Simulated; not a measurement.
# In2O6B2, a composed functional: a self-consistent calculation at fixed positions

Program: an electronic-structure code (development build), plane waves with its own PAW datasets. The cell is a slab in vacuum. It was generated, and needn't be a real material.

## Input

Lengths are in Å, energies in eV and positions fractional. Keys for the starting density, mixing and convergence are left out.

```yaml
crystal:
  lattice:
    - [4.710675, 0.0, 0.0]
    - [2.304859, 4.071964, 0.0]
    - [0.0, 0.0, 20.97587393]
  atoms:
    - { symbol: In, position: [0.931481, 0.99319, 0.40522746] }
    - { symbol: In, position: [0.266973, 0.305043, 0.51964825] }
    - { symbol: O, position: [0.657674, 0.217901, 0.58814632] }
    - { symbol: O, position: [0.952221, 0.672446, 0.59104229] }
    - { symbol: O, position: [0.235493, 0.957867, 0.59477255] }
    - { symbol: O, position: [0.947029, 0.308207, 0.47125024] }
    - { symbol: O, position: [0.623713, 0.954937, 0.47288336] }
    - { symbol: O, position: [0.323204, 0.602656, 0.48169575] }
    - { symbol: B, position: [0.966504, 0.938648, 0.59096745] }
    - { symbol: B, position: [0.613714, 0.616549, 0.48063694] }
kpoints:
  mp_grid: { grid: [5, 5, 1], shift: [0.0, 0.5, 0.0] }
magnetization:
  spin_polarized: false
scf:
  occupations: { method: fermi_dirac }
  lower_state_search: "off"
hamiltonian:
  pseudopotentials: { kind: paw }
  xc: { exchange: { pbe: 0.63, rpw86: 0.37 }, correlation: vwn5 }
efield:
  axis: 3
  dipole_correction: true
  amplitude: -0.254
basis:
  ecutwfc: 420
```

## Result

- Free energy: -15126.1961 eV per cell, -1512.6196 eV per atom (its zero depends on the PAW datasets)
- Energy extrapolated to zero smearing: -15126.1110 eV per cell
- Valence electrons: 68
- k-points at the start of the run: 13
- Spin: not polarised

Electrons near each atom are the smooth valence density's integral over a sphere (radii in Å: In 1.40, O 0.95, B 1.15). The spheres may overlap, only waves up to 11 Å⁻¹ are summed, and the values aren't ionic charges.

| Atom | Electrons |
|---|---|
| In 1 | 11.52 |
| In 2 | 12.87 |
| O 3 | 5.70 |
| O 4 | 5.83 |
| O 5 | 5.77 |
| O 6 | 5.97 |
| O 7 | 5.84 |
| O 8 | 6.06 |
| B 9 | 5.97 |
| B 10 | 3.93 |

Long-wave Fourier components of the smooth valence density, as the integral over the cell of the density times exp(-iG·r), in electrons:

| h k l | d, Å | Re | Im |
|---|---|---|---|
| 0 0 1 | 20.976 | -61.4 | 2.71 |
| 0 0 2 | 10.488 | 44.0 | -4.28 |
| 0 0 3 | 6.992 | -22.6 | 3.83 |
| 0 0 4 | 5.244 | 4.39 | -1.08 |
| 0 0 5 | 4.195 | 5.79 | -3.36 |
| 1 0 0 | 4.099 | 9.42 | -2.50 |
| 0 1 0 | 4.072 | 9.16 | -5.92 |
| 1 1 0 | 4.056 | 3.28 | 9.63 |
| 1 0 1 | 4.023 | -3.77 | 0.75 |
| 1 0 -1 | 4.023 | -10.6 | 5.64 |
| 0 1 1 | 3.997 | -6.36 | 3.49 |
| 0 1 -1 | 3.997 | -6.89 | 8.83 |
| 1 1 1 | 3.982 | -1.62 | -12.1 |
| 1 1 -1 | 3.982 | -1.25 | -4.68 |

This state isn't known to be the ground state.
